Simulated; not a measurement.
# Cl2, PBE: a self-consistent calculation at fixed positions

Program: an electronic-structure code (development build), plane waves with its own PAW datasets. The system is an isolated atom, molecule or cluster in a periodic box.

## Input

Lengths are in Å, energies in eV and positions fractional. Keys for the starting density, mixing and convergence are left out.

```yaml
crystal:
  lattice:
    - [10.912557, 0.0, 0.0]
    - [0.0, 8.233837, 0.0]
    - [0.0, 0.0, 7.400268]
  atoms:
    - { symbol: Cl, position: [0.837072, 0.797107, 0.267624] }
    - { symbol: Cl, position: [0.659654, 0.904106, 0.315874] }
kpoints:
  mp_grid: { grid: [1, 1, 1], shift: [0.0, 0.0, 0.0] }
magnetization:
  spin_polarized: false
scf:
  occupations: { method: fermi_dirac }
  lower_state_search: "off"
hamiltonian:
  pseudopotentials: { kind: paw }
  xc: pbe
basis:
  ecutwfc: 420
```

## Result

- Free energy: -2158.7095 eV per cell, -1079.3548 eV per atom (its zero depends on the PAW datasets)
- Energy extrapolated to zero smearing: -2158.7094 eV per cell
- Valence electrons: 14
- k-points at the start of the run: 1
- Spin: not polarised

Electrons near each atom are the smooth valence density's integral over a sphere (radii in Å: Cl 1.28). The spheres may overlap, only waves up to 11 Å⁻¹ are summed, and the values aren't ionic charges.

| Atom | Electrons |
|---|---|
| Cl 1 | 6.04 |
| Cl 2 | 6.04 |

Long-wave Fourier components of the smooth valence density, as its integral over the cell times exp(-iG·r), in electrons:

| h k l | d, Å | Re | Im |
|---|---|---|---|
| 1 0 0 | 10.913 | -0.12 | 11.3 |
| 0 1 0 | 8.234 | 7.06 | 9.64 |
| 0 0 1 | 7.400 | -3.16 | -11.8 |
| 1 1 0 | 6.573 | -9.45 | 6.78 |
| 1 -1 0 | 6.573 | 6.09 | 4.56 |
| 1 0 1 | 6.125 | 10.4 | -2.68 |
| 1 0 -1 | 6.125 | -8.61 | -2.41 |
| 0 1 1 | 5.504 | 6.19 | -7.71 |
| 0 1 -1 | 5.504 | -10.2 | 3.96 |
| 2 0 0 | 5.456 | -5.03 | -0.10 |
| 1 1 1 | 4.914 | 8.10 | 6.65 |
| 1 1 -1 | 4.914 | -3.45 | -9.19 |
| 1 -1 1 | 4.914 | 2.92 | -7.30 |
| 1 -1 -1 | 4.914 | -4.27 | 3.35 |

This state isn't known to be the ground state.
